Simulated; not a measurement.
# Ce4Ir11RhSi8, a composed functional: a self-consistent calculation at fixed positions

Program: an electronic-structure code (development build), plane waves with its own PAW datasets. The cell is a crystal's, with a point defect. It was generated, and needn't be a real material.

## Input

Lengths are in Å, energies in eV and positions fractional. Keys for the starting density, mixing and convergence are left out.

```yaml
crystal:
  lattice:
    - [-7.154807, -0.049112, 5.614419]
    - [3.632657, -5.048047, 2.920752]
    - [3.529441, 4.846637, 2.703018]
  atoms:
    - { symbol: Ce, position: [0.366594, 0.126292, 0.602233] }
    - { symbol: Ce, position: [0.851491, 0.604047, 0.13766] }
    - { symbol: Ce, position: [0.114347, 0.347746, 0.894435] }
    - { symbol: Ce, position: [0.632676, 0.881805, 0.399601] }
    - { symbol: Ir, position: [0.357166, 0.613359, 0.621921] }
    - { symbol: Ir, position: [0.836931, 0.14188, 0.138763] }
    - { symbol: Ir, position: [0.137174, 0.33729, 0.365974] }
    - { symbol: Ir, position: [0.626094, 0.835259, 0.849926] }
    - { symbol: Ir, position: [0.141274, 0.876611, 0.870622] }
    - { symbol: Ir, position: [0.646729, 0.345782, 0.357295] }
    - { symbol: Ir, position: [0.375006, 0.153402, 0.158638] }
    - { symbol: Rh, position: [0.875534, 0.642358, 0.658379] }
    - { symbol: Ir, position: [0.005489, 0.016473, 0.512292] }
    - { symbol: Ir, position: [0.489868, 0.475319, 0.980341] }
    - { symbol: Ir, position: [0.234287, 0.777689, 0.270919] }
    - { symbol: Ir, position: [0.75198, 0.248944, 0.751587] }
    - { symbol: Si, position: [0.109273, 0.025885, 0.182633] }
    - { symbol: Si, position: [0.580511, 0.530647, 0.687199] }
    - { symbol: Si, position: [0.082516, 0.652762, 0.534369] }
    - { symbol: Si, position: [0.587228, 0.177418, 0.989552] }
    - { symbol: Si, position: [0.408984, 0.466714, 0.311765] }
    - { symbol: Si, position: [0.889889, 0.968323, 0.825656] }
    - { symbol: Si, position: [0.419882, 0.859376, 0.986966] }
    - { symbol: Si, position: [0.906495, 0.336327, 0.45325] }
kpoints:
  mp_grid: { grid: [2, 3, 3], shift: [0.5, 0.0, 0.5] }
magnetization:
  spin_polarized: false
scf:
  occupations: { method: fermi_dirac, width: 0.1281 }
  lower_state_search: "off"
hamiltonian:
  pseudopotentials: { kind: paw }
  xc: { exchange: slater, correlation: lda }
basis:
  ecutwfc: 420
```

## Result

- Free energy: -165053.0862 eV per cell, -6877.2119 eV per atom (its zero depends on the PAW datasets)
- Energy extrapolated to zero smearing: -165052.3651 eV per cell
- Valence electrons: 284
- k-points at the start of the run: 9
- Spin: not polarised

Electrons near each atom are the smooth valence density's integral over a sphere (radii in Å: Ce 1.40, Ir 1.40, Rh 1.40, Si 1.40). The spheres may overlap, only waves up to 11 Å⁻¹ are summed, and the values aren't ionic charges.

| Atom | Electrons |
|---|---|
| Ce 1 | 9.41 |
| Ce 2 | 9.35 |
| Ce 3 | 9.32 |
| Ce 4 | 9.34 |
| Ir 5 | 16.34 |
| Ir 6 | 16.29 |
| Ir 7 | 16.36 |
| Ir 8 | 16.41 |
| Ir 9 | 16.22 |
| Ir 10 | 16.27 |
| Ir 11 | 16.46 |
| Rh 12 | 16.59 |
| Ir 13 | 16.10 |
| Ir 14 | 16.32 |
| Ir 15 | 16.09 |
| Ir 16 | 16.12 |
| Si 17 | 4.41 |
| Si 18 | 4.58 |
| Si 19 | 4.13 |
| Si 20 | 4.37 |
| Si 21 | 4.22 |
| Si 22 | 4.06 |
| Si 23 | 4.00 |
| Si 24 | 4.42 |

Long-wave Fourier components of the smooth valence density, as the integral over the cell of the density times exp(-iG·r), in electrons:

| h k l | d, Å | Re | Im |
|---|---|---|---|
| 1 0 0 | 8.833 | -0.73 | 0.97 |
| 0 1 0 | 6.751 | 2.65 | -11.2 |
| 0 0 1 | 6.438 | -4.59 | 1.23 |
| 1 -1 0 | 5.856 | 3.21 | -5.73 |
| 1 0 -1 | 5.740 | -0.61 | 4.06 |
| 1 1 0 | 4.978 | 29.6 | -1.63 |
| 0 1 -1 | 4.943 | 35.4 | 2.75 |
| 1 0 1 | 4.792 | -32.0 | 5.90 |
| 0 1 1 | 4.419 | -20.3 | -5.90 |
| 2 0 0 | 4.416 | -12.7 | -2.01 |
| 1 -1 -1 | 4.393 | 6.32 | -11.2 |
| 1 1 -1 | 4.354 | 0.52 | -0.81 |
| 1 -1 1 | 4.274 | -4.67 | 2.65 |
| 2 -1 0 | 4.016 | -6.22 | -10.2 |

This state isn't known to be the ground state. Spin polarisation was switched off, and a magnetic state may lie much lower.
